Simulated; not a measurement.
# Ni2C2O6, r2SCAN +U: a self-consistent calculation at fixed positions

Program: an electronic-structure code (development build), plane waves with its own PAW datasets. The cell matches entry 1548823 of the Crystallography Open Database, at 0.962 times its volume per atom.

## Input

Lengths are in Å, energies in eV and positions fractional. Keys for the starting density, mixing and convergence are left out.

```yaml
crystal:
  lattice:
    - [2.27633057, 1.31423699, 4.84879094]
    - [-2.27633057, 1.31423699, 4.84879094]
    - [0.0, -2.62848385, 4.84879094]
  symmetry: { detect: false, time_reversal: true }
  atoms:
    - { symbol: Ni, position: [0.0, 0.0, 0.0], spin: 2.0 }
    - { symbol: Ni, position: [0.5, 0.5, 0.5], spin: 2.0 }
    - { symbol: C, position: [0.25, 0.25, 0.25] }
    - { symbol: C, position: [0.75, 0.75, 0.75] }
    - { symbol: O, position: [0.9701, 0.25, 0.5299] }
    - { symbol: O, position: [0.5299, 0.9701, 0.25] }
    - { symbol: O, position: [0.25, 0.5299, 0.9701] }
    - { symbol: O, position: [0.0299, 0.75, 0.4701] }
    - { symbol: O, position: [0.4701, 0.0299, 0.75] }
    - { symbol: O, position: [0.75, 0.4701, 0.0299] }
kpoints:
  mp_grid: { grid: [5, 5, 5], shift: [0.5, 0.5, 0.5] }
magnetization:
  spin_polarized: true
scf:
  occupations: { method: fermi_dirac }
  lower_state_search: standard
hamiltonian:
  pseudopotentials: { kind: paw }
  xc: r2scan
  hubbard:
    projectors: all-electron-ortho-atomic
    sites: [{ species: Ni, l: d, u_eff: 1.06 }]
basis:
  ecutwfc: 500
```

## Result

- Free energy: -15603.5469 eV per cell, -1560.3547 eV per atom (its zero depends on the PAW datasets)
- Energy extrapolated to zero smearing: -15603.5469 eV per cell
- Valence electrons: 80
- k-points at the start of the run: 63
- Spin: collinear
- Total spin moment of the cell: about 0.0 μB

Electrons near each atom are the smooth valence density's integral over a sphere (radii in Å: Ni 1.38, C 1.06, O 0.95). The spheres may overlap, only waves up to 11 Å⁻¹ are summed, and the values aren't ionic charges. The spin moments are the program's own, from other spheres that don't overlap.

| Atom | Electrons | Spin moment, μB |
|---|---|---|
| Ni 1 | 17.58 | 1.69 |
| Ni 2 | 17.58 | -1.69 |
| C 3 | 6.10 | 0.00 |
| C 4 | 6.10 | 0.00 |
| O 5 | 6.06 | 0.00 |
| O 6 | 6.06 | 0.00 |
| O 7 | 6.06 | 0.00 |
| O 8 | 6.06 | 0.00 |
| O 9 | 6.06 | 0.00 |
| O 10 | 6.06 | 0.00 |

Long-wave Fourier components of the smooth valence density, as its integral over the cell times exp(-iG·r), in electrons:

| h k l | d, Å | Re | Im |
|---|---|---|---|
| 1 0 1 | 3.466 | 17.9 | 0.00 |
| 0 1 1 | 3.466 | 17.9 | 0.00 |
| 1 1 0 | 3.466 | 17.9 | 0.00 |
| 1 1 2 | 2.673 | 34.0 | 0.00 |
| 2 1 1 | 2.673 | 34.0 | 0.00 |
| 1 2 1 | 2.673 | 34.0 | 0.00 |
| 2 2 2 | 2.424 | -1.85 | 0.00 |
| 0 1 -1 | 2.276 | 16.5 | 0.00 |
| 1 0 -1 | 2.276 | 16.5 | 0.00 |
| 1 -1 0 | 2.276 | 16.5 | 0.00 |
| 1 0 2 | 2.061 | 14.8 | 0.00 |
| 0 1 2 | 2.061 | -14.8 | 0.00 |
| 2 0 1 | 2.061 | -14.8 | 0.00 |
| 0 2 1 | 2.061 | 14.8 | 0.00 |

This state isn't known to be the ground state.
